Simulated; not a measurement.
# C6N8, PBE: a self-consistent calculation at fixed positions

Program: an electronic-structure code (development build), plane waves with its own PAW datasets. The cell is disordered. It was generated, and needn't be a real material.

## Input

Lengths are in Å, energies in eV and positions fractional. Keys for the starting density, mixing and convergence are left out.

```yaml
crystal:
  lattice:
    - [3.988452, -2.47969, 0.196846]
    - [0.696181, 3.677085, -0.281302]
    - [0.232271, -0.195542, 4.80098]
  atoms:
    - { symbol: C, position: [0.058136, 0.935957, 0.048075] }
    - { symbol: C, position: [0.81316, 0.225806, 0.072776] }
    - { symbol: C, position: [0.814085, 0.871492, 0.379129] }
    - { symbol: C, position: [0.658887, 0.605646, 0.052041] }
    - { symbol: "N", position: [0.152304, 0.814721, 0.534608] }
    - { symbol: "N", position: [0.309126, 0.393066, 0.533695] }
    - { symbol: "N", position: [0.42527, 0.891336, 0.04569] }
    - { symbol: "N", position: [0.204365, 0.437376, 0.16824] }
    - { symbol: "N", position: [0.385892, 0.237325, 0.843779] }
    - { symbol: "N", position: [0.50375, 0.860047, 0.680967] }
    - { symbol: "N", position: [0.079939, 0.515049, 0.815141] }
    - { symbol: "N", position: [0.896163, 0.000577, 0.741242] }
    - { symbol: C, position: [0.541525, 0.12366, 0.381402] }
    - { symbol: C, position: [0.747735, 0.491676, 0.645317] }
kpoints:
  mp_grid: { grid: [4, 5, 4], shift: [0.0, 0.5, 0.5] }
magnetization:
  spin_polarized: false
scf:
  occupations: { method: fermi_dirac }
hamiltonian:
  pseudopotentials: { kind: paw }
  xc: pbe
basis:
  ecutwfc: 420
```

## Result

- Free energy: -4517.0987 eV per cell, -322.6499 eV per atom (its zero depends on the PAW datasets)
- Energy extrapolated to zero smearing: -4517.0219 eV per cell
- Valence electrons: 64
- k-points at the start of the run: 40
- Spin: not polarised

Electrons near each atom are the smooth valence density's integral over a sphere (radii in Å: C 1.06, N 1.02). The spheres may overlap, only waves up to 11 Å⁻¹ are summed, and the values aren't ionic charges.

| Atom | Electrons |
|---|---|
| C 1 | 3.96 |
| C 2 | 3.95 |
| C 3 | 3.79 |
| C 4 | 3.83 |
| N 5 | 4.83 |
| N 6 | 4.81 |
| N 7 | 5.02 |
| N 8 | 4.78 |
| N 9 | 4.98 |
| N 10 | 4.97 |
| N 11 | 4.96 |
| N 12 | 5.01 |
| C 13 | 3.86 |
| C 14 | 3.80 |

Long-wave Fourier components of the smooth valence density, as its integral over the cell times exp(-iG·r), in electrons:

| h k l | d, Å | Re | Im |
|---|---|---|---|
| 0 0 1 | 4.771 | 2.13 | 6.96 |
| 1 0 0 | 4.370 | -1.29 | -4.05 |
| 0 1 0 | 3.488 | 2.36 | 1.40 |
| 1 -1 0 | 3.373 | -0.28 | 2.34 |
| 1 0 1 | 3.343 | 1.30 | 0.91 |
| 1 0 -1 | 3.114 | 0.00 | -0.37 |
| 1 -1 1 | 2.933 | -0.31 | 1.56 |
| 0 1 -1 | 2.920 | 0.29 | -2.00 |
| 0 1 1 | 2.723 | -0.91 | -1.74 |
| 1 -1 -1 | 2.604 | -2.56 | 1.45 |
| 0 0 2 | 2.386 | 1.89 | -5.07 |
| 1 1 0 | 2.349 | -2.77 | 4.71 |
| 2 -1 0 | 2.245 | 2.86 | 2.28 |
| 2 0 0 | 2.185 | -0.35 | 1.41 |

This state isn't known to be the ground state.
